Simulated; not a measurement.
# Fe4La2, PBE: a self-consistent calculation at fixed positions

Program: an electronic-structure code (development build), plane waves with its own PAW datasets. The cell is a known structure type with other elements put in, at an estimated volume. It was generated, and needn't be a real material.

## Input

Lengths are in Å, energies in eV and positions fractional. Keys for the starting density, mixing and convergence are left out.

```yaml
crystal:
  lattice:
    - [-2.284545, 3.602119, 3.88986]
    - [4.56909, 0.0, 0.0]
    - [2.284545, 3.602119, -3.88986]
  atoms:
    - { symbol: Fe, position: [0.197, 0.162, 0.873] }
    - { symbol: Fe, position: [0.627, 0.162, 0.303] }
    - { symbol: Fe, position: [0.803, 0.838, 0.127] }
    - { symbol: Fe, position: [0.373, 0.838, 0.697] }
    - { symbol: La, position: [0.782, 0.532, 0.718] }
    - { symbol: La, position: [0.218, 0.468, 0.282] }
kpoints:
  mp_grid: { grid: [4, 5, 4], shift: [0.0, 0.0, 0.0] }
magnetization:
  spin_polarized: true
  magnetic_field: -3.14
scf:
  occupations: { method: fermi_dirac, width: 0.0377 }
hamiltonian:
  pseudopotentials: { kind: paw }
  xc: pbe
basis:
  ecutwfc: 420
```

## Result

- Free energy: -30420.1449 eV per cell, -5070.0241 eV per atom (its zero depends on the PAW datasets)
- Energy extrapolated to zero smearing: -30420.1256 eV per cell
- Valence electrons: 86
- k-points at the start of the run: 27
- Spin: collinear
- Total spin moment of the cell: about -9.2 μB

Electrons near each atom are the smooth valence density's integral over a sphere (radii in Å: Fe 1.40, La 1.40). The spheres may overlap, only waves up to 11 Å⁻¹ are summed, and the values aren't ionic charges. The spin moments are the program's own, from other spheres that don't overlap.

| Atom | Electrons | Spin moment, μB |
|---|---|---|
| Fe 1 | 15.36 | -2.60 |
| Fe 2 | 15.36 | -2.60 |
| Fe 3 | 15.36 | -2.60 |
| Fe 4 | 15.36 | -2.60 |
| La 5 | 8.27 | 0.25 |
| La 6 | 8.27 | 0.25 |

Long-wave Fourier components of the smooth valence density, as the integral over the cell of the density times exp(-iG·r), in electrons:

| h k l | d, Å | Re | Im |
|---|---|---|---|
| 0 0 1 | 5.286 | 7.48 | 0.00 |
| 1 0 0 | 5.286 | -7.48 | 0.00 |
| 0 1 0 | 3.940 | 15.8 | 0.00 |
| 1 -1 -1 | 3.940 | 15.8 | 0.00 |
| 1 0 -1 | 3.890 | -12.5 | 0.00 |
| 1 0 1 | 3.602 | 34.9 | 0.00 |
| 0 1 -1 | 2.739 | 11.0 | 0.00 |
| 1 1 0 | 2.739 | -11.0 | 0.00 |
| 1 -1 -2 | 2.739 | 11.0 | 0.00 |
| 2 -1 -1 | 2.739 | -11.0 | 0.00 |
| 0 1 2 | 2.659 | 26.3 | 0.00 |
| 1 1 1 | 2.659 | 26.3 | 0.00 |
| 1 -1 1 | 2.659 | 26.3 | 0.00 |
| 2 -1 0 | 2.659 | 26.3 | 0.00 |

This state isn't known to be the ground state.
